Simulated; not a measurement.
# Si2N3Ce3Ni2, PBE: a self-consistent calculation at fixed positions

Program: an electronic-structure code (development build), plane waves with its own PAW datasets. The cell is a known structure type with other elements put in, then strained and with its atoms displaced. It was generated, and needn't be a real material.

## Input

Lengths are in Å, energies in eV and positions fractional. Keys for the starting density, mixing and convergence are left out.

```yaml
crystal:
  lattice:
    - [0.00134, 3.790338, -0.000626]
    - [3.794064, 0.00134, 0.010473]
    - [1.868047, 1.897611, -10.634698]
  atoms:
    - { symbol: Si, position: [0.18907, 0.172876, 0.617704] }
    - { symbol: Si, position: [0.828087, 0.756459, 0.37994] }
    - { symbol: "N", position: [0.098763, 0.108836, 0.786656] }
    - { symbol: "N", position: [0.821976, 0.958663, 0.205148] }
    - { symbol: Ce, position: [0.360202, 0.43571, 0.225581] }
    - { symbol: Ce, position: [0.623537, 0.593565, 0.753295] }
    - { symbol: "N", position: [0.515084, 0.475992, 0.998731] }
    - { symbol: Ce, position: [0.013509, 0.019585, 0.984469] }
    - { symbol: Ni, position: [0.2709, 0.770351, 0.494154] }
    - { symbol: Ni, position: [0.785531, 0.257172, 0.484699] }
kpoints:
  mp_grid: { grid: [5, 5, 2], shift: [0.5, 0.0, 0.5] }
magnetization:
  spin_polarized: false
scf:
  occupations: { method: fermi_dirac }
  lower_state_search: "off"
hamiltonian:
  pseudopotentials: { kind: paw }
  xc: pbe
basis:
  ecutwfc: 420
```

## Result

- Free energy: -33840.1892 eV per cell, -3384.0189 eV per atom (its zero depends on the PAW datasets)
- Energy extrapolated to zero smearing: -33839.9600 eV per cell
- Valence electrons: 95
- k-points at the start of the run: 25
- Spin: not polarised

Electrons near each atom are the smooth valence density's integral over a sphere (radii in Å: Si 1.40, N 1.02, Ce 1.40, Ni 1.38). The spheres may overlap, only waves up to 11 Å⁻¹ are summed, and the values aren't ionic charges.

| Atom | Electrons |
|---|---|
| Si 1 | 4.19 |
| Si 2 | 4.25 |
| N 3 | 5.01 |
| N 4 | 4.81 |
| Ce 5 | 9.37 |
| Ce 6 | 9.36 |
| N 7 | 4.70 |
| Ce 8 | 9.51 |
| Ni 9 | 18.09 |
| Ni 10 | 18.15 |

Long-wave Fourier components of the smooth valence density, as its integral over the cell times exp(-iG·r), in electrons:

| h k l | d, Å | Re | Im |
|---|---|---|---|
| 0 0 1 | 10.639 | -20.2 | -1.09 |
| 0 0 2 | 5.320 | 21.3 | 3.44 |
| 0 1 0 | 3.739 | 0.27 | -1.78 |
| 1 0 1 | 3.732 | -0.11 | 1.23 |
| 0 1 1 | 3.732 | 0.09 | -1.21 |
| 1 0 0 | 3.731 | 1.59 | 0.39 |
| 0 0 3 | 3.546 | -25.3 | -4.93 |
| 0 1 -1 | 3.353 | 1.74 | -2.56 |
| 1 0 2 | 3.343 | 3.30 | 1.70 |
| 1 0 -1 | 3.342 | 0.03 | -0.95 |
| 0 1 2 | 3.338 | 6.46 | 0.24 |
| 0 1 -2 | 2.840 | 3.22 | -1.25 |
| 1 0 3 | 2.831 | 4.50 | 0.73 |
| 1 0 -2 | 2.830 | 5.43 | -3.52 |

This state isn't known to be the ground state.
